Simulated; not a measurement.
# Tl4La4, r2SCAN: a self-consistent calculation at fixed positions

Program: an electronic-structure code (development build), plane waves with its own PAW datasets. The cell is a known structure type with other elements put in, at an estimated volume. It was generated, and needn't be a real material.

## Input

Lengths are in Å, energies in eV and positions fractional. Keys for the starting density, mixing and convergence are left out.

```yaml
crystal:
  lattice:
    - [4.943236, 0.0, 0.0]
    - [2.471618, -7.463104, 0.0]
    - [0.0, 0.0, -7.313473]
  atoms:
    - { symbol: Tl, position: [0.40206, 0.19588, 0.44428] }
    - { symbol: Tl, position: [0.59794, 0.80412, 0.94428] }
    - { symbol: Tl, position: [0.59794, 0.80412, 0.55572] }
    - { symbol: Tl, position: [0.40206, 0.19588, 0.05572] }
    - { symbol: La, position: [0.04827, 0.90346, 0.25] }
    - { symbol: La, position: [0.95173, 0.09654, 0.75] }
    - { symbol: La, position: [0.22565, 0.5487, 0.75] }
    - { symbol: La, position: [0.77435, 0.4513, 0.25] }
kpoints:
  mp_grid: { grid: [4, 3, 3], shift: [0.5, 0.5, 0.0] }
magnetization:
  spin_polarized: false
scf:
  occupations: { method: fermi_dirac }
  lower_state_search: "off"
hamiltonian:
  pseudopotentials: { kind: paw }
  xc: r2scan
basis:
  ecutwfc: 500
```

## Result

- Free energy: -70897.2262 eV per cell, -8862.1533 eV per atom (its zero depends on the PAW datasets)
- Energy extrapolated to zero smearing: -70897.1239 eV per cell
- Valence electrons: 96
- k-points at the start of the run: 12
- Spin: not polarised

Electrons near each atom are the smooth valence density's integral over a sphere (radii in Å: Tl 1.40, La 1.40). The spheres may overlap, only waves up to 11 Å⁻¹ are summed, and the values aren't ionic charges.

| Atom | Electrons |
|---|---|
| Tl 1 | 11.46 |
| Tl 2 | 11.46 |
| Tl 3 | 11.46 |
| Tl 4 | 11.46 |
| La 5 | 8.12 |
| La 6 | 8.12 |
| La 7 | 8.10 |
| La 8 | 8.10 |

Long-wave Fourier components of the smooth valence density, as its integral over the cell times exp(-iG·r), in electrons:

| h k l | d, Å | Re | Im |
|---|---|---|---|
| 0 1 0 | 7.463 | 13.2 | 0.00 |
| 0 1 1 | 5.223 | -9.51 | 0.00 |
| 0 1 -1 | 5.223 | 9.51 | 0.00 |
| 1 0 0 | 4.693 | -17.1 | 0.00 |
| 1 1 0 | 4.693 | -17.1 | 0.00 |
| 1 0 1 | 3.950 | 1.01 | 0.00 |
| 1 0 -1 | 3.950 | -1.01 | 0.00 |
| 1 1 1 | 3.950 | -1.01 | 0.00 |
| 1 1 -1 | 3.950 | 1.01 | 0.00 |
| 0 2 0 | 3.732 | -14.2 | 0.00 |
| 0 0 2 | 3.657 | 4.98 | 0.00 |
| 1 2 0 | 3.507 | 10.7 | 0.00 |
| 1 -1 0 | 3.507 | 10.7 | 0.00 |
| 0 2 1 | 3.324 | 7.45 | 0.00 |

This state isn't known to be the ground state.
